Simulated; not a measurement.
# B2GdCo2, PBE with spin-orbit coupling: a self-consistent calculation at fixed positions

Program: an electronic-structure code (development build), plane waves with its own PAW datasets. The cell matches entry 1510995 of the Crystallography Open Database, at 1.010 times its volume per atom.

## Input

Lengths are in Å, energies in eV and positions fractional. Keys for the starting density, mixing and convergence are left out.

```yaml
crystal:
  lattice:
    - [-1.82023576, 1.82023576, 4.97002632]
    - [1.82023576, -1.82023576, 4.97002632]
    - [1.82023576, 1.82023576, -4.97002632]
  atoms:
    - { symbol: B, position: [0.375, 0.375, 0.0] }
    - { symbol: B, position: [0.625, 0.625, 0.0] }
    - { symbol: Gd, position: [0.0, 0.0, 0.0], spin: 7, spin_axis: [0.32521, 0.32521, -0.88796] }
    - { symbol: Co, position: [0.75, 0.25, 0.5], spin: -3, spin_axis: [0.32521, 0.32521, -0.88796] }
    - { symbol: Co, position: [0.25, 0.75, 0.5], spin: 3, spin_axis: [0.32521, 0.32521, -0.88796] }
kpoints:
  mp_grid: { grid: [5, 5, 7], shift: [0.5, 0.5, 0.0] }
magnetization:
  noncollinear: true
  spin_orbit: true
scf:
  occupations: { method: gaussian, width: 0.2695 }
hamiltonian:
  pseudopotentials: { kind: paw_fr }
  xc: pbe
basis:
  ecutwfc: 420
```

## Result

- Free energy: -19908.7071 eV per cell, -3981.7414 eV per atom (its zero depends on the PAW datasets)
- Energy extrapolated to zero smearing: -19908.6412 eV per cell
- Valence electrons: 58
- k-points at the start of the run: 105
- Spin: spinor wavefunctions
- Total spin moment of the cell: about (-4.9, -4.9, -0.6) μB

Electrons near each atom are the smooth valence density's integral over a sphere (radii in Å: B 1.15, Gd 1.40, Co 1.39). The spheres may overlap, only waves up to 11 Å⁻¹ are summed, and the values aren't ionic charges. The spin moments are the program's own, under a smooth weight round each atom that overlaps its neighbours', so an atom can show some of a neighbour's spin and they needn't add up to the total.

| Atom | Electrons | Spin moment (x, y, z), μB |
|---|---|---|
| B 1 | 2.65 | 0.00, 0.00, 0.00 |
| B 2 | 2.65 | 0.00, 0.00, 0.00 |
| Gd 3 | 15.80 | -4.66, -4.66, -0.59 |
| Co 4 | 16.98 | 0.00, 0.00, 0.00 |
| Co 5 | 16.98 | 0.00, 0.00, 0.00 |

Long-wave Fourier components of the smooth valence density, as its integral over the cell times exp(-iG·r), in electrons:

| h k l | d, Å | Re | Im |
|---|---|---|---|
| 1 1 -1 | 4.970 | -15.9 | 0.00 |
| 0 1 0 | 3.418 | 9.24 | 0.00 |
| 0 1 -1 | 3.418 | 9.24 | 0.00 |
| 1 0 0 | 3.418 | 9.24 | 0.00 |
| 1 0 -1 | 3.418 | 9.24 | 0.00 |
| 0 0 1 | 2.574 | -12.0 | 0.00 |
| 1 -1 0 | 2.574 | -12.0 | 0.00 |
| 2 2 -2 | 2.485 | 29.1 | 0.00 |
| 1 2 -2 | 2.450 | 9.77 | 0.00 |
| 1 2 -1 | 2.450 | 9.77 | 0.00 |
| 2 1 -1 | 2.450 | 9.77 | 0.00 |
| 2 1 -2 | 2.450 | 9.77 | 0.00 |
| 0 2 -1 | 2.286 | 29.0 | 0.00 |
| 1 1 0 | 2.286 | 29.0 | 0.00 |

This state isn't known to be the ground state.
